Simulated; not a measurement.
# In2Sb4S8Br2, r2SCAN: a self-consistent calculation at fixed positions

Program: an electronic-structure code (development build), plane waves with its own PAW datasets. The cell is a known structure type with other elements put in, at an estimated volume. It was generated, and needn't be a real material.

## Input

Lengths are in Å, energies in eV and positions fractional. Keys for the starting density, mixing and convergence are left out.

```yaml
crystal:
  lattice:
    - [0.0, 3.91835, 0.0]
    - [10.168911, -1.959175, 0.0]
    - [-4.655846, 1.959175, -10.307728]
  atoms:
    - { symbol: In, position: [0.33726, 0.11451, 0.43999] }
    - { symbol: In, position: [0.66274, 0.88549, 0.56001] }
    - { symbol: Sb, position: [0.04708, 0.31675, 0.22259] }
    - { symbol: Sb, position: [0.95292, 0.68325, 0.77741] }
    - { symbol: Sb, position: [0.29768, 0.68734, 0.09198] }
    - { symbol: Sb, position: [0.70232, 0.31266, 0.90802] }
    - { symbol: S, position: [0.21209, 0.07956, 0.65538] }
    - { symbol: S, position: [0.78791, 0.92044, 0.34462] }
    - { symbol: S, position: [0.67978, 0.50055, 0.14099] }
    - { symbol: S, position: [0.32022, 0.49945, 0.85901] }
    - { symbol: S, position: [0.46155, 0.1378, 0.2147] }
    - { symbol: S, position: [0.53845, 0.8622, 0.7853] }
    - { symbol: S, position: [0.0972, 0.17155, 0.97715] }
    - { symbol: S, position: [0.9028, 0.82845, 0.02285] }
    - { symbol: Br, position: [0.89565, 0.3259, 0.5346] }
    - { symbol: Br, position: [0.10435, 0.6741, 0.4654] }
kpoints:
  mp_grid: { grid: [5, 2, 2], shift: [0.0, 0.5, 0.0] }
magnetization:
  spin_polarized: false
scf:
  occupations: { method: fermi_dirac }
  lower_state_search: "off"
hamiltonian:
  pseudopotentials: { kind: paw }
  xc: r2scan
basis:
  ecutwfc: 500
```

## Result

- Free energy: -50060.5355 eV per cell, -3128.7835 eV per atom (its zero depends on the PAW datasets)
- Energy extrapolated to zero smearing: -50060.5354 eV per cell
- Valence electrons: 148
- k-points at the start of the run: 10
- Spin: not polarised

Electrons near each atom are the smooth valence density's integral over a sphere (radii in Å: In 1.40, Sb 1.40, S 1.32, Br 1.40). The spheres may overlap, only waves up to 11 Å⁻¹ are summed, and the values aren't ionic charges.

| Atom | Electrons |
|---|---|
| In 1 | 11.30 |
| In 2 | 11.30 |
| Sb 3 | 12.85 |
| Sb 4 | 12.85 |
| Sb 5 | 12.82 |
| Sb 6 | 12.82 |
| S 7 | 5.28 |
| S 8 | 5.28 |
| S 9 | 5.25 |
| S 10 | 5.25 |
| S 11 | 5.23 |
| S 12 | 5.23 |
| S 13 | 5.23 |
| S 14 | 5.23 |
| Br 15 | 6.10 |
| Br 16 | 6.10 |

Long-wave Fourier components of the smooth valence density, as its integral over the cell times exp(-iG·r), in electrons:

| h k l | d, Å | Re | Im |
|---|---|---|---|
| 0 0 1 | 10.308 | 7.38 | 0.00 |
| 0 1 0 | 9.267 | 1.34 | 0.00 |
| 0 1 -1 | 8.967 | -10.9 | 0.00 |
| 0 1 1 | 5.805 | -39.9 | 0.00 |
| 0 1 -2 | 5.585 | -3.42 | 0.00 |
| 0 0 2 | 5.154 | 6.93 | 0.00 |
| 0 2 -1 | 5.080 | -13.4 | 0.00 |
| 0 2 0 | 4.634 | -27.3 | 0.00 |
| 0 2 -2 | 4.484 | -1.06 | 0.00 |
| 0 1 2 | 3.877 | 21.8 | 0.00 |
| 1 0 0 | 3.828 | 8.45 | 0.00 |
| 1 -1 1 | 3.828 | 8.45 | 0.00 |
| 0 1 -3 | 3.766 | -20.9 | 0.00 |
| 1 0 1 | 3.713 | -11.6 | 0.00 |

This state isn't known to be the ground state.
